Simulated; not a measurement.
# Cl12Cs2Cr2, a composed functional: a self-consistent calculation at fixed positions

Program: an electronic-structure code (development build), plane waves with its own PAW datasets. The cell is a known structure type with other elements put in, then strained and with its atoms displaced. It was generated, and needn't be a real material.

## Input

Lengths are in Å, energies in eV and positions fractional. Keys for the starting density, mixing and convergence are left out.

```yaml
crystal:
  lattice:
    - [-0.050481, 6.088732, 0.005726]
    - [5.777494, -3.092625, -0.05368]
    - [3.361335, 3.005947, -11.575059]
  atoms:
    - { symbol: Cl, position: [0.79669, 0.769932, 0.896616] }
    - { symbol: Cl, position: [0.937641, 0.740542, 0.604479] }
    - { symbol: Cl, position: [0.203372, 0.234051, 0.098842] }
    - { symbol: Cl, position: [0.059518, 0.265138, 0.395641] }
    - { symbol: Cl, position: [0.360113, 0.232344, 0.838239] }
    - { symbol: Cl, position: [0.966134, 0.268595, 0.660314] }
    - { symbol: Cl, position: [0.63707, 0.771406, 0.158032] }
    - { symbol: Cl, position: [0.02544, 0.72908, 0.339768] }
    - { symbol: Cs, position: [0.357186, 0.740102, 0.751217] }
    - { symbol: Cs, position: [0.642215, 0.262863, 0.247559] }
    - { symbol: Cr, position: [0.002563, 0.005254, 0.003831] }
    - { symbol: Cr, position: [0.004497, 0.501155, 0.501533] }
    - { symbol: Cl, position: [0.835501, 0.22308, 0.958314] }
    - { symbol: Cl, position: [0.571544, 0.26959, 0.539923] }
    - { symbol: Cl, position: [0.152936, 0.76214, 0.040481] }
    - { symbol: Cl, position: [0.429223, 0.727943, 0.461421] }
kpoints:
  mp_grid: { grid: [4, 3, 2], shift: [0.5, 0.5, 0.0] }
magnetization:
  spin_polarized: false
scf:
  occupations: { method: fermi_dirac }
  lower_state_search: "off"
hamiltonian:
  pseudopotentials: { kind: paw }
  xc: { exchange: r2scan, correlation: pbesol }
basis:
  ecutwfc: 500
```

## Result

- Free energy: -31222.0087 eV per cell, -1951.3755 eV per atom (its zero depends on the PAW datasets)
- Energy extrapolated to zero smearing: -31221.7645 eV per cell
- Valence electrons: 130
- k-points at the start of the run: 12
- Spin: not polarised

Electrons near each atom are the smooth valence density's integral over a sphere (radii in Å: Cl 1.28, Cs 1.40, Cr 1.40). The spheres may overlap, only waves up to 11 Å⁻¹ are summed, and the values aren't ionic charges.

| Atom | Electrons |
|---|---|
| Cl 1 | 6.23 |
| Cl 2 | 6.22 |
| Cl 3 | 6.26 |
| Cl 4 | 6.23 |
| Cl 5 | 6.23 |
| Cl 6 | 6.24 |
| Cl 7 | 6.25 |
| Cl 8 | 6.23 |
| Cs 9 | 6.71 |
| Cs 10 | 6.71 |
| Cr 11 | 13.92 |
| Cr 12 | 13.86 |
| Cl 13 | 6.24 |
| Cl 14 | 6.24 |
| Cl 15 | 6.23 |
| Cl 16 | 6.24 |

Long-wave Fourier components of the smooth valence density, as its integral over the cell times exp(-iG·r), in electrons:

| h k l | d, Å | Re | Im |
|---|---|---|---|
| 0 0 1 | 11.547 | 0.34 | 0.18 |
| 0 0 2 | 5.774 | 28.3 | -0.86 |
| 0 1 1 | 5.644 | 28.8 | -0.35 |
| 0 1 0 | 5.506 | -0.60 | -0.20 |
| 1 -1 0 | 5.396 | -2.41 | 0.72 |
| 1 0 1 | 5.322 | 2.57 | -0.16 |
| 1 -1 1 | 5.068 | 28.6 | 0.06 |
| 1 0 0 | 5.012 | 29.1 | 0.06 |
| 1 -1 -1 | 4.728 | 30.9 | 0.37 |
| 0 1 2 | 4.725 | 1.00 | -0.60 |
| 1 0 2 | 4.672 | 29.2 | -0.99 |
| 0 1 -1 | 4.491 | 28.3 | -0.41 |
| 1 -1 2 | 4.133 | -0.01 | 0.76 |
| 1 0 -1 | 4.106 | -1.37 | 0.40 |

This state isn't known to be the ground state.
